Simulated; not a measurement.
# Al4, revPBE: a self-consistent calculation at fixed positions

Program: an electronic-structure code (development build), plane waves with its own PAW datasets. The system is an isolated atom, molecule or cluster in a periodic box.

## Input

Lengths are in Å, energies in eV and positions fractional. Keys for the starting density, mixing and convergence are left out.

```yaml
crystal:
  lattice:
    - [15.690451, 0.0, 0.0]
    - [0.0, 15.690451, 0.0]
    - [0.0, 0.0, 15.690451]
  atoms:
    - { symbol: Al, position: [0.5, 0.5, 0.5] }
    - { symbol: Al, position: [0.416348389, 0.367660169, 0.465696366] }
    - { symbol: Al, position: [0.650831477, 0.5, 0.540970737] }
    - { symbol: Al, position: [0.416348389, 0.632339831, 0.465696366] }
kpoints:
  mp_grid: { grid: [1, 1, 1], shift: [0.0, 0.0, 0.0] }
magnetization:
  spin_polarized: false
scf:
  occupations: { method: fermi_dirac }
  lower_state_search: "off"
hamiltonian:
  pseudopotentials: { kind: paw }
  xc: revpbe
basis:
  ecutwfc: 420
```

## Result

- Free energy: -2150.4221 eV per cell, -537.6055 eV per atom (its zero depends on the PAW datasets)
- Energy extrapolated to zero smearing: -2150.2341 eV per cell
- Valence electrons: 12
- k-points at the start of the run: 1
- Spin: not polarised

Electrons near each atom are the smooth valence density's integral over a sphere (radii in Å: Al 1.40). The spheres may overlap, only waves up to 11 Å⁻¹ are summed, and the values aren't ionic charges.

| Atom | Electrons |
|---|---|
| Al 1 | 2.08 |
| Al 2 | 1.66 |
| Al 3 | 1.68 |
| Al 4 | 1.66 |

Long-wave Fourier components of the smooth valence density, as its integral over the cell times exp(-iG·r), in electrons:

| h k l | d, Å | Re | Im |
|---|---|---|---|
| 0 0 1 | 15.691 | -11.0 | -0.48 |
| 0 1 0 | 15.691 | -9.43 | 0.00 |
| 1 0 0 | 15.691 | -9.33 | -0.54 |
| 0 1 1 | 11.095 | 8.67 | 0.07 |
| 0 1 -1 | 11.095 | 8.67 | -0.07 |
| 1 0 1 | 11.095 | 7.50 | 1.10 |
| 1 0 -1 | 11.095 | 9.68 | -0.07 |
| 1 1 0 | 11.095 | 7.29 | -0.39 |
| 1 -1 0 | 11.095 | 7.29 | -0.39 |
| 1 1 1 | 9.059 | -5.89 | 0.08 |
| 1 1 -1 | 9.059 | -7.56 | 0.58 |
| 1 -1 1 | 9.059 | -5.89 | 0.08 |
| 1 -1 -1 | 9.059 | -7.56 | 0.58 |
| 0 0 2 | 7.845 | 8.54 | 0.79 |

This state isn't known to be the ground state.
